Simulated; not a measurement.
# KCdN3O6SnLa3, PBE: a self-consistent calculation at fixed positions

Program: an electronic-structure code (development build), plane waves with its own PAW datasets. The cell is a stack of two films. It was generated, and needn't be a real material.

## Input

Lengths are in Å, energies in eV and positions fractional. Keys for the starting density, mixing and convergence are left out.

```yaml
crystal:
  lattice:
    - [5.434056, 0.035903, 0.011182]
    - [0.035903, 5.302253, -0.048377]
    - [0.024026, -0.10394, 11.700047]
  atoms:
    - { symbol: K, position: [0.170075, 0.349649, 0.180801] }
    - { symbol: Cd, position: [0.672998, 0.855082, 0.427535] }
    - { symbol: "N", position: [0.672458, 0.850356, 0.184019] }
    - { symbol: "N", position: [0.178158, 0.853331, 0.431447] }
    - { symbol: "N", position: [0.676329, 0.354845, 0.428728] }
    - { symbol: O, position: [0.408614, 0.854693, 0.18731] }
    - { symbol: O, position: [0.923585, 0.846453, 0.183801] }
    - { symbol: O, position: [0.170968, 0.590264, 0.429015] }
    - { symbol: O, position: [0.170601, 0.11256, 0.427919] }
    - { symbol: O, position: [0.676213, 0.352541, 0.302018] }
    - { symbol: O, position: [0.669199, 0.352939, 0.064323] }
    - { symbol: Sn, position: [0.873492, 0.626643, 0.648008] }
    - { symbol: La, position: [0.373236, 0.620996, 0.871704] }
    - { symbol: La, position: [0.374229, 0.125642, 0.650978] }
    - { symbol: La, position: [0.874858, 0.121975, 0.872088] }
kpoints:
  mp_grid: { grid: [4, 4, 2], shift: [0.5, 0.0, 0.0] }
magnetization:
  spin_polarized: false
scf:
  occupations: { method: gaussian, width: 0.0207 }
  lower_state_search: "off"
hamiltonian:
  pseudopotentials: { kind: paw }
  xc: pbe
basis:
  ecutwfc: 420
```

## Result

- Free energy: -39103.0798 eV per cell, -2606.8720 eV per atom (its zero depends on the PAW datasets)
- Energy extrapolated to zero smearing: -39103.0780 eV per cell
- Valence electrons: 127
- k-points at the start of the run: 16
- Spin: not polarised

Electrons near each atom are the smooth valence density's integral over a sphere (radii in Å: K 1.40, Cd 1.40, N 1.02, O 0.95, Sn 1.40, La 1.40). The spheres may overlap, only waves up to 11 Å⁻¹ are summed, and the values aren't ionic charges.

| Atom | Electrons |
|---|---|
| K 1 | 7.80 |
| Cd 2 | 18.54 |
| N 3 | 5.05 |
| N 4 | 5.21 |
| N 5 | 4.56 |
| O 6 | 5.50 |
| O 7 | 5.60 |
| O 8 | 5.56 |
| O 9 | 5.61 |
| O 10 | 5.49 |
| O 11 | 5.35 |
| Sn 12 | 12.10 |
| La 13 | 8.15 |
| La 14 | 8.13 |
| La 15 | 8.15 |

Long-wave Fourier components of the smooth valence density, as its integral over the cell times exp(-iG·r), in electrons:

| h k l | d, Å | Re | Im |
|---|---|---|---|
| 0 0 1 | 11.698 | -22.9 | -15.1 |
| 0 0 2 | 5.849 | 0.73 | 8.85 |
| 1 0 0 | 5.434 | -3.79 | 15.6 |
| 0 1 0 | 5.301 | 5.19 | 13.1 |
| 1 0 1 | 4.936 | 4.08 | 0.31 |
| 1 0 -1 | 4.920 | -4.35 | -10.5 |
| 0 1 -1 | 4.862 | -10.5 | -7.32 |
| 0 1 1 | 4.796 | -4.15 | -20.0 |
| 1 0 2 | 3.990 | -5.53 | -2.07 |
| 1 0 -2 | 3.973 | -0.56 | 9.48 |
| 0 1 -2 | 3.964 | 5.74 | -4.83 |
| 0 0 3 | 3.900 | -14.3 | -15.5 |
| 0 1 2 | 3.893 | 0.96 | 9.68 |
| 1 1 0 | 3.820 | -12.2 | 1.18 |

This state isn't known to be the ground state.
